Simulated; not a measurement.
# Cs3SiF6, PBE: a self-consistent calculation at fixed positions

Program: an electronic-structure code (development build), plane waves with its own PAW datasets. The cell is a known structure type with other elements put in, at an estimated volume. It was generated, and needn't be a real material.

## Input

Lengths are in Å, energies in eV and positions fractional. Keys for the starting density, mixing and convergence are left out.

```yaml
crystal:
  lattice:
    - [0.0, 4.764713, 4.764713]
    - [4.764713, 0.0, 4.764713]
    - [4.764713, 4.764713, 0.0]
  atoms:
    - { symbol: Cs, position: [0.75, 0.75, 0.75] }
    - { symbol: Cs, position: [0.25, 0.25, 0.25] }
    - { symbol: Cs, position: [0.0, 0.0, 0.0] }
    - { symbol: Si, position: [0.5, 0.5, 0.5] }
    - { symbol: F, position: [0.2965, 0.7035, 0.7035] }
    - { symbol: F, position: [0.7035, 0.2965, 0.7035] }
    - { symbol: F, position: [0.7035, 0.2965, 0.2965] }
    - { symbol: F, position: [0.2965, 0.7035, 0.2965] }
    - { symbol: F, position: [0.7035, 0.7035, 0.2965] }
    - { symbol: F, position: [0.2965, 0.2965, 0.7035] }
kpoints:
  mp_grid: { grid: [3, 3, 3], shift: [0.0, 0.0, 0.0] }
magnetization:
  spin_polarized: false
scf:
  occupations: { method: fermi_dirac, width: 0.0285 }
  lower_state_search: "off"
hamiltonian:
  pseudopotentials: { kind: paw }
  xc: pbe
basis:
  ecutwfc: 420
```

## Result

- Free energy: -22507.6391 eV per cell, -2250.7639 eV per atom (its zero depends on the PAW datasets)
- Energy extrapolated to zero smearing: -22507.6284 eV per cell
- Valence electrons: 73
- k-points at the start of the run: 4
- Spin: not polarised

Electrons near each atom are the smooth valence density's integral over a sphere (radii in Å: Cs 1.40, Si 1.40, F 0.96). The spheres may overlap, only waves up to 11 Å⁻¹ are summed, and the values aren't ionic charges.

| Atom | Electrons |
|---|---|
| Cs 1 | 6.68 |
| Cs 2 | 6.68 |
| Cs 3 | 6.73 |
| Si 4 | 4.04 |
| F 5 | 6.69 |
| F 6 | 6.69 |
| F 7 | 6.69 |
| F 8 | 6.69 |
| F 9 | 6.69 |
| F 10 | 6.69 |

Long-wave Fourier components of the smooth valence density, as its integral over the cell times exp(-iG·r), in electrons:

| h k l | d, Å | Re | Im |
|---|---|---|---|
| 0 0 1 | 5.502 | -7.66 | 0.00 |
| 0 1 0 | 5.502 | -7.66 | 0.00 |
| 1 0 0 | 5.502 | -7.66 | 0.00 |
| 1 1 1 | 5.502 | -7.66 | 0.00 |
| 0 1 1 | 4.765 | 11.7 | 0.00 |
| 1 0 1 | 4.765 | 11.7 | 0.00 |
| 1 1 0 | 4.765 | 11.7 | 0.00 |
| 0 1 -1 | 3.369 | 4.45 | 0.00 |
| 1 0 -1 | 3.369 | 4.45 | 0.00 |
| 1 1 2 | 3.369 | 4.45 | 0.00 |
| 1 2 1 | 3.369 | 4.45 | 0.00 |
| 1 -1 0 | 3.369 | 4.45 | 0.00 |
| 2 1 1 | 3.369 | 4.45 | 0.00 |
| 0 1 2 | 2.873 | 4.10 | 0.00 |

This state isn't known to be the ground state.
